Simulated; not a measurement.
# K4InP2, r2SCAN: a self-consistent calculation at fixed positions

Program: an electronic-structure code (development build), plane waves with its own PAW datasets. The cell is a known structure type with other elements put in, then strained and with its atoms displaced. It was generated, and needn't be a real material.

## Input

Lengths are in Å, energies in eV and positions fractional. Keys for the starting density, mixing and convergence are left out.

```yaml
crystal:
  lattice:
    - [2.812445, 4.872109, -0.001055]
    - [-2.812929, 4.872389, -0.000653]
    - [-0.000477, -3.249727, 8.920579]
  atoms:
    - { symbol: K, position: [0.390159, 0.385628, 0.171106] }
    - { symbol: K, position: [0.656331, 0.606303, 0.847353] }
    - { symbol: In, position: [0.993188, 0.989173, 0.997566] }
    - { symbol: P, position: [0.044235, 0.086074, 0.265455] }
    - { symbol: P, position: [0.907191, 0.888032, 0.739983] }
    - { symbol: K, position: [0.170606, 0.214525, 0.629067] }
    - { symbol: K, position: [0.808487, 0.768651, 0.377902] }
kpoints:
  mp_grid: { grid: [4, 4, 2], shift: [0.0, 0.0, 0.0] }
magnetization:
  spin_polarized: false
scf:
  occupations: { method: fermi_dirac, width: 0.0171 }
  lower_state_search: "off"
hamiltonian:
  pseudopotentials: { kind: paw }
  xc: r2scan
basis:
  ecutwfc: 500
```

## Result

- Free energy: -13302.2411 eV per cell, -1900.3202 eV per atom (its zero depends on the PAW datasets)
- Energy extrapolated to zero smearing: -13302.2369 eV per cell
- Valence electrons: 59
- k-points at the start of the run: 20
- Spin: not polarised

Electrons near each atom are the smooth valence density's integral over a sphere (radii in Å: K 1.40, In 1.40, P 1.39). The spheres may overlap, only waves up to 11 Å⁻¹ are summed, and the values aren't ionic charges.

| Atom | Electrons |
|---|---|
| K 1 | 7.85 |
| K 2 | 7.86 |
| In 3 | 11.68 |
| P 4 | 4.39 |
| P 5 | 4.47 |
| K 6 | 7.84 |
| K 7 | 7.84 |

Long-wave Fourier components of the smooth valence density, as its integral over the cell times exp(-iG·r), in electrons:

| h k l | d, Å | Re | Im |
|---|---|---|---|
| 0 0 1 | 8.920 | 8.38 | -0.06 |
| 1 1 -1 | 4.794 | 7.05 | 3.50 |
| 0 1 0 | 4.793 | 7.86 | 1.02 |
| 1 0 0 | 4.793 | 13.3 | 3.12 |
| 1 0 -1 | 4.578 | 3.52 | -0.78 |
| 0 1 -1 | 4.578 | 4.48 | 0.21 |
| 1 1 0 | 4.578 | 2.87 | 0.52 |
| 0 0 2 | 4.460 | -2.97 | 1.22 |
| 1 1 -2 | 3.939 | 1.31 | 0.92 |
| 0 1 1 | 3.938 | 0.82 | 1.11 |
| 1 0 1 | 3.938 | -1.23 | 2.75 |
| 1 0 -2 | 3.603 | 25.4 | -0.02 |
| 0 1 -2 | 3.603 | 26.0 | 2.39 |
| 1 1 1 | 3.602 | 25.4 | -0.60 |

This state isn't known to be the ground state.
